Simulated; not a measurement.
# Br12Be4, r2SCAN: a self-consistent calculation at fixed positions

Program: an electronic-structure code (development build), plane waves with its own PAW datasets. The cell is a known structure type with other elements put in, at an estimated volume. It was generated, and needn't be a real material.

## Input

Lengths are in Å, energies in eV and positions fractional. Keys for the starting density, mixing and convergence are left out.

```yaml
crystal:
  lattice:
    - [7.512799, 0.0, 0.0]
    - [0.0, 8.97226, 0.0]
    - [0.0, 0.0, 6.151288]
  atoms:
    - { symbol: Br, position: [0.0564, 0.7483, 0.3489] }
    - { symbol: Br, position: [0.5564, 0.7483, 0.1511] }
    - { symbol: Br, position: [0.4436, 0.2483, 0.8489] }
    - { symbol: Br, position: [0.9436, 0.2483, 0.6511] }
    - { symbol: Br, position: [0.1747, 0.9351, 0.8546] }
    - { symbol: Br, position: [0.6747, 0.9351, 0.6454] }
    - { symbol: Br, position: [0.3253, 0.4351, 0.3546] }
    - { symbol: Br, position: [0.8253, 0.4351, 0.1454] }
    - { symbol: Be, position: [0.9534, 0.75, 0.9772] }
    - { symbol: Be, position: [0.4534, 0.75, 0.5228] }
    - { symbol: Be, position: [0.5466, 0.25, 0.4772] }
    - { symbol: Be, position: [0.0466, 0.25, 0.0228] }
    - { symbol: Br, position: [0.1766, 0.5652, 0.8545] }
    - { symbol: Br, position: [0.6766, 0.5652, 0.6455] }
    - { symbol: Br, position: [0.3234, 0.0652, 0.3545] }
    - { symbol: Br, position: [0.8234, 0.0652, 0.1455] }
kpoints:
  mp_grid: { grid: [3, 2, 3], shift: [0.0, 0.5, 0.5] }
magnetization:
  spin_polarized: false
scf:
  occupations: { method: gaussian, width: 0.0214 }
  lower_state_search: "off"
hamiltonian:
  pseudopotentials: { kind: paw }
  xc: r2scan
basis:
  ecutwfc: 500
```

## Result

- Free energy: -33888.9708 eV per cell, -2118.0607 eV per atom (its zero depends on the PAW datasets)
- Energy extrapolated to zero smearing: -33888.9681 eV per cell
- Valence electrons: 92
- k-points at the start of the run: 4
- Spin: not polarised

Electrons near each atom are the smooth valence density's integral over a sphere (radii in Å: Br 1.40, Be 1.31). The spheres may overlap, only waves up to 11 Å⁻¹ are summed, and the values aren't ionic charges.

| Atom | Electrons |
|---|---|
| Br 1 | 5.96 |
| Br 2 | 5.96 |
| Br 3 | 5.96 |
| Br 4 | 5.96 |
| Br 5 | 5.96 |
| Br 6 | 5.96 |
| Br 7 | 5.96 |
| Br 8 | 5.96 |
| Be 9 | 1.13 |
| Be 10 | 1.13 |
| Be 11 | 1.13 |
| Be 12 | 1.13 |
| Br 13 | 5.96 |
| Br 14 | 5.96 |
| Br 15 | 5.96 |
| Br 16 | 5.96 |

Long-wave Fourier components of the smooth valence density, as its integral over the cell times exp(-iG·r), in electrons:

| h k l | d, Å | Re | Im |
|---|---|---|---|
| 0 1 1 | 5.073 | 3.38 | 0.18 |
| 0 1 -1 | 5.073 | -3.38 | -0.18 |
| 1 0 1 | 4.760 | 3.54 | 0.00 |
| 1 0 -1 | 4.760 | 3.54 | 0.00 |
| 0 2 0 | 4.486 | 3.69 | -0.44 |
| 1 1 1 | 4.205 | 3.73 | 0.00 |
| 1 1 -1 | 4.205 | 3.73 | 0.00 |
| 1 -1 1 | 4.205 | -3.73 | 0.00 |
| 1 -1 -1 | 4.205 | -3.73 | 0.00 |
| 2 0 0 | 3.756 | -4.26 | 0.00 |
| 2 1 0 | 3.465 | 17.9 | -0.09 |
| 2 -1 0 | 3.465 | -17.9 | -0.09 |
| 1 2 1 | 3.264 | 10.4 | 0.21 |
| 1 2 -1 | 3.264 | 10.4 | 0.21 |

This state isn't known to be the ground state.
